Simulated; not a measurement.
# Br4F2I2Pd, PBE: a self-consistent calculation at fixed positions

Program: an electronic-structure code (development build), plane waves with its own PAW datasets. The cell is a known structure type with other elements put in, then strained and with its atoms displaced. It was generated, and needn't be a real material.

## Input

Lengths are in Å, energies in eV and positions fractional. Keys for the starting density, mixing and convergence are left out.

```yaml
crystal:
  lattice:
    - [-3.878214, 3.816307, 4.1464]
    - [3.95776, -3.872064, 4.272512]
    - [3.897784, 3.891634, -4.19837]
  atoms:
    - { symbol: Br, position: [0.219078, 0.208687, 0.411019] }
    - { symbol: Br, position: [0.199082, 0.78129, 0.980886] }
    - { symbol: Br, position: [0.797003, 0.785134, 0.593752] }
    - { symbol: Br, position: [0.799865, 0.220186, 0.017283] }
    - { symbol: F, position: [0.248983, 0.744999, 0.493478] }
    - { symbol: F, position: [0.749803, 0.238539, 0.499221] }
    - { symbol: I, position: [0.332033, 0.338751, 0.982832] }
    - { symbol: I, position: [0.658923, 0.666898, 0.012741] }
    - { symbol: Pd, position: [0.984478, 0.994979, 0.994493] }
kpoints:
  mp_grid: { grid: [3, 3, 3], shift: [0.5, 0.5, 0.0] }
magnetization:
  spin_polarized: false
scf:
  occupations: { method: fermi_dirac }
  lower_state_search: "off"
hamiltonian:
  pseudopotentials: { kind: paw }
  xc: pbe
basis:
  ecutwfc: 420
```

## Result

- Free energy: -34740.9672 eV per cell, -3860.1075 eV per atom (its zero depends on the PAW datasets)
- Energy extrapolated to zero smearing: -34740.6788 eV per cell
- Valence electrons: 94
- k-points at the start of the run: 14
- Spin: not polarised

Electrons near each atom are the smooth valence density's integral over a sphere (radii in Å: Br 1.40, F 0.96, I 1.40, Pd 1.40). The spheres may overlap, only waves up to 11 Å⁻¹ are summed, and the values aren't ionic charges.

| Atom | Electrons |
|---|---|
| Br 1 | 6.01 |
| Br 2 | 5.98 |
| Br 3 | 6.09 |
| Br 4 | 6.06 |
| F 5 | 6.46 |
| F 6 | 6.46 |
| I 7 | 14.97 |
| I 8 | 14.99 |
| Pd 9 | 17.87 |

Long-wave Fourier components of the smooth valence density, as its integral over the cell times exp(-iG·r), in electrons:

| h k l | d, Å | Re | Im |
|---|---|---|---|
| 0 1 0 | 5.798 | 5.92 | 0.80 |
| 0 1 -1 | 5.723 | 5.05 | 0.58 |
| 1 0 -1 | 5.689 | 4.52 | 0.63 |
| 1 0 0 | 5.647 | 6.80 | 0.98 |
| 0 0 1 | 5.516 | 31.7 | 0.81 |
| 1 -1 0 | 5.487 | 31.4 | 2.15 |
| 1 1 -1 | 4.209 | 9.19 | 0.75 |
| 1 -1 -1 | 3.927 | 35.7 | 0.69 |
| 1 -1 1 | 3.854 | 36.4 | 2.96 |
| 0 2 -1 | 3.377 | 16.3 | 2.14 |
| 1 1 0 | 3.352 | 14.4 | 2.32 |
| 1 1 -2 | 3.340 | 18.9 | 0.89 |
| 2 0 -1 | 3.303 | 16.3 | 0.90 |
| 1 -2 0 | 3.252 | -1.85 | -0.43 |

This state isn't known to be the ground state.
